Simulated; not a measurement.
# C2Br6, a composed functional: a self-consistent calculation at fixed positions

Program: an electronic-structure code (development build), plane waves with its own PAW datasets. The cell is a known structure type with other elements put in, at an estimated volume. It was generated, and needn't be a real material.

## Input

Lengths are in Å, energies in eV and positions fractional. Keys for the starting density, mixing and convergence are left out.

```yaml
crystal:
  lattice:
    - [3.198188, 5.539423, 0.0]
    - [-3.198188, 5.539423, 0.0]
    - [0.0, -3.692948, 6.340762]
  atoms:
    - { symbol: C, position: [0.1985, 0.1985, 0.5955] }
    - { symbol: C, position: [0.8015, 0.8015, 0.4045] }
    - { symbol: Br, position: [0.4307, 0.067, 0.2466] }
    - { symbol: Br, position: [0.7489, 0.4307, 0.2466] }
    - { symbol: Br, position: [0.067, 0.7489, 0.2466] }
    - { symbol: Br, position: [0.5693, 0.933, 0.7534] }
    - { symbol: Br, position: [0.2511, 0.5693, 0.7534] }
    - { symbol: Br, position: [0.933, 0.2511, 0.7534] }
kpoints:
  mp_grid: { grid: [4, 4, 3], shift: [0.0, 0.0, 0.5] }
magnetization:
  spin_polarized: false
scf:
  occupations: { method: cold, width: 0.0135 }
  lower_state_search: "off"
hamiltonian:
  pseudopotentials: { kind: paw }
  xc: { exchange: { rpw86: 0.7, rpbe: 0.3 }, correlation: pbe }
basis:
  ecutwfc: 420
```

## Result

- Free energy: -17355.0970 eV per cell, -2169.3871 eV per atom (its zero depends on the PAW datasets)
- Energy extrapolated to zero smearing: -17355.0969 eV per cell
- Valence electrons: 50
- k-points at the start of the run: 26
- Spin: not polarised

Electrons near each atom are the smooth valence density's integral over a sphere (radii in Å: C 1.06, Br 1.40). The spheres may overlap, only waves up to 11 Å⁻¹ are summed, and the values aren't ionic charges.

| Atom | Electrons |
|---|---|
| C 1 | 3.08 |
| C 2 | 3.08 |
| Br 3 | 5.86 |
| Br 4 | 5.87 |
| Br 5 | 5.87 |
| Br 6 | 5.86 |
| Br 7 | 5.87 |
| Br 8 | 5.87 |

Long-wave Fourier components of the smooth valence density, as its integral over the cell times exp(-iG·r), in electrons:

| h k l | d, Å | Re | Im |
|---|---|---|---|
| 0 0 1 | 6.341 | -4.95 | 0.00 |
| 0 1 0 | 5.319 | 1.99 | 0.00 |
| 1 0 0 | 5.319 | 2.00 | 0.00 |
| 1 1 -1 | 5.319 | 2.00 | 0.00 |
| 1 0 -1 | 4.787 | -6.45 | 0.00 |
| 0 1 -1 | 4.787 | -6.45 | 0.00 |
| 1 1 0 | 4.787 | -6.45 | 0.00 |
| 0 1 1 | 3.608 | 2.57 | 0.00 |
| 1 0 1 | 3.608 | 2.57 | 0.00 |
| 1 1 -2 | 3.608 | 2.57 | 0.00 |
| 2 1 -1 | 3.198 | -4.67 | 0.00 |
| 1 -1 0 | 3.198 | -4.67 | 0.00 |
| 1 2 -1 | 3.198 | -4.68 | 0.00 |
| 0 0 2 | 3.170 | -16.7 | 0.00 |

This state isn't known to be the ground state.
